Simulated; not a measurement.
# Cu2CaS2, BLYP: a self-consistent calculation at fixed positions

Program: an electronic-structure code (development build), plane waves with its own PAW datasets. The cell is strained, with displaced atoms. It was generated, and needn't be a real material.

## Input

Lengths are in Å, energies in eV and positions fractional. Keys for the starting density, mixing and convergence are left out.

```yaml
crystal:
  lattice:
    - [1.94798, 3.373517, 0.000363]
    - [-1.948093, 3.373582, 0.000237]
    - [0.000208, 0.000573, 6.448938]
  atoms:
    - { symbol: Cu, position: [0.32196, 0.323105, 0.376719] }
    - { symbol: Cu, position: [0.661857, 0.679748, 0.620526] }
    - { symbol: Ca, position: [0.998481, 0.996737, 0.001497] }
    - { symbol: S, position: [0.334517, 0.325661, 0.748979] }
    - { symbol: S, position: [0.674388, 0.653012, 0.256502] }
kpoints:
  mp_grid: { grid: [5, 5, 3], shift: [0.0, 0.0, 0.5] }
magnetization:
  spin_polarized: false
scf:
  occupations: { method: gaussian, width: 0.0703 }
  lower_state_search: "off"
hamiltonian:
  pseudopotentials: { kind: paw }
  xc: blyp
basis:
  ecutwfc: 420
```

## Result

- Free energy: -16908.9696 eV per cell, -3381.7939 eV per atom (its zero depends on the PAW datasets)
- Energy extrapolated to zero smearing: -16908.9696 eV per cell
- Valence electrons: 60
- k-points at the start of the run: 38
- Spin: not polarised

Electrons near each atom are the smooth valence density's integral over a sphere (radii in Å: Cu 1.40, Ca 1.40, S 1.32). The spheres may overlap, only waves up to 11 Å⁻¹ are summed, and the values aren't ionic charges.

| Atom | Electrons |
|---|---|
| Cu 1 | 18.72 |
| Cu 2 | 18.72 |
| Ca 3 | 8.52 |
| S 4 | 5.56 |
| S 5 | 5.57 |

Long-wave Fourier components of the smooth valence density, as its integral over the cell times exp(-iG·r), in electrons:

| h k l | d, Å | Re | Im |
|---|---|---|---|
| 0 0 1 | 6.449 | -17.4 | -0.29 |
| 0 1 0 | 3.374 | -10.4 | 0.02 |
| 1 0 0 | 3.374 | -11.6 | -0.61 |
| 1 1 0 | 3.373 | -14.8 | -0.68 |
| 0 0 2 | 3.224 | 1.12 | 0.11 |
| 1 0 1 | 2.990 | 2.73 | -0.67 |
| 0 1 1 | 2.990 | 1.13 | 0.29 |
| 0 1 -1 | 2.990 | 28.4 | -0.71 |
| 1 1 1 | 2.990 | 29.6 | 1.47 |
| 1 0 -1 | 2.989 | 28.8 | 1.34 |
| 1 1 -1 | 2.989 | 5.92 | 0.34 |
| 1 0 2 | 2.331 | 27.6 | 1.36 |
| 1 1 2 | 2.331 | -15.3 | -1.21 |
| 0 1 2 | 2.331 | 28.4 | 0.25 |

This state isn't known to be the ground state.
